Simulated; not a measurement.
# La2Si2Co2, a composed functional: a self-consistent calculation at fixed positions

Program: an electronic-structure code (development build), plane waves with its own PAW datasets. The cell is a known structure type with other elements put in, then strained and with its atoms displaced. It was generated, and needn't be a real material.

## Input

Lengths are in Å, energies in eV and positions fractional. Keys for the starting density, mixing and convergence are left out.

```yaml
crystal:
  lattice:
    - [3.949327, -0.011407, 0.022951]
    - [-0.011407, 4.102232, 0.055162]
    - [0.038314, 0.092087, 6.638]
  atoms:
    - { symbol: La, position: [0.276698, 0.266282, 0.700804] }
    - { symbol: La, position: [0.7368, 0.755783, 0.324478] }
    - { symbol: Si, position: [0.257061, 0.259583, 0.185273] }
    - { symbol: Si, position: [0.727922, 0.768996, 0.829274] }
    - { symbol: Co, position: [0.754521, 0.242134, 0.994156], spin: 3.0 }
    - { symbol: Co, position: [0.267296, 0.73809, 0.004949], spin: 3.0 }
kpoints:
  mp_grid: { grid: [3, 3, 2], shift: [0, 0, 0] }
magnetization:
  spin_polarized: true
scf:
  occupations: { method: gaussian, width: 0.1341 }
hamiltonian:
  pseudopotentials: { kind: paw }
  xc: { exchange: pbe, correlation: pbe, exx: { coeff: 0.136 } }
basis:
  ecutwfc: 420
```

## Result

The hybrid ran on the mesh above. Its free energy and density were then corrected to a 5×5×3 mesh, by adding the change that a PBE run showed between the two meshes.

- Free energy: -24029.1732 eV per cell, -4004.8622 eV per atom (its zero depends on the PAW datasets)
- Valence electrons: 64
- k-points at the start of the run: 10
- Spin: collinear
- Total spin moment of the cell: about 0.7 μB

Electrons near each atom are the smooth valence density's integral over a sphere (radii in Å: La 1.40, Si 1.40, Co 1.39). The spheres may overlap, only waves up to 11 Å⁻¹ are summed, and the values aren't ionic charges. The spin moments are the program's own, from other spheres that don't overlap.

| Atom | Electrons | Spin moment, μB |
|---|---|---|
| La 1 | 8.44 | -0.05 |
| La 2 | 8.35 | -0.05 |
| Si 3 | 3.73 | -0.03 |
| Si 4 | 3.92 | -0.02 |
| Co 5 | 17.20 | 0.60 |
| Co 6 | 17.22 | 0.59 |

Long-wave Fourier components of the smooth valence density, as its integral over the cell times exp(-iG·r), in electrons:

| h k l | d, Å | Re | Im |
|---|---|---|---|
| 0 0 1 | 6.636 | 28.1 | 0.50 |
| 0 1 0 | 4.101 | -0.63 | -0.03 |
| 1 0 0 | 3.949 | -3.02 | 0.11 |
| 0 1 1 | 3.532 | 7.24 | -0.98 |
| 0 1 -1 | 3.447 | -7.53 | -0.28 |
| 1 0 1 | 3.411 | 4.53 | -1.03 |
| 1 0 -1 | 3.376 | -6.06 | -0.04 |
| 0 0 2 | 3.318 | 17.7 | 1.42 |
| 1 -1 0 | 2.853 | -15.3 | 3.72 |
| 1 1 0 | 2.836 | 15.7 | 0.71 |
| 1 1 1 | 2.634 | 24.5 | -0.32 |
| 1 -1 -1 | 2.631 | -25.5 | 3.01 |
| 0 1 2 | 2.615 | -3.72 | 1.24 |
| 1 -1 1 | 2.611 | -24.6 | 3.17 |

This state isn't known to be the ground state.
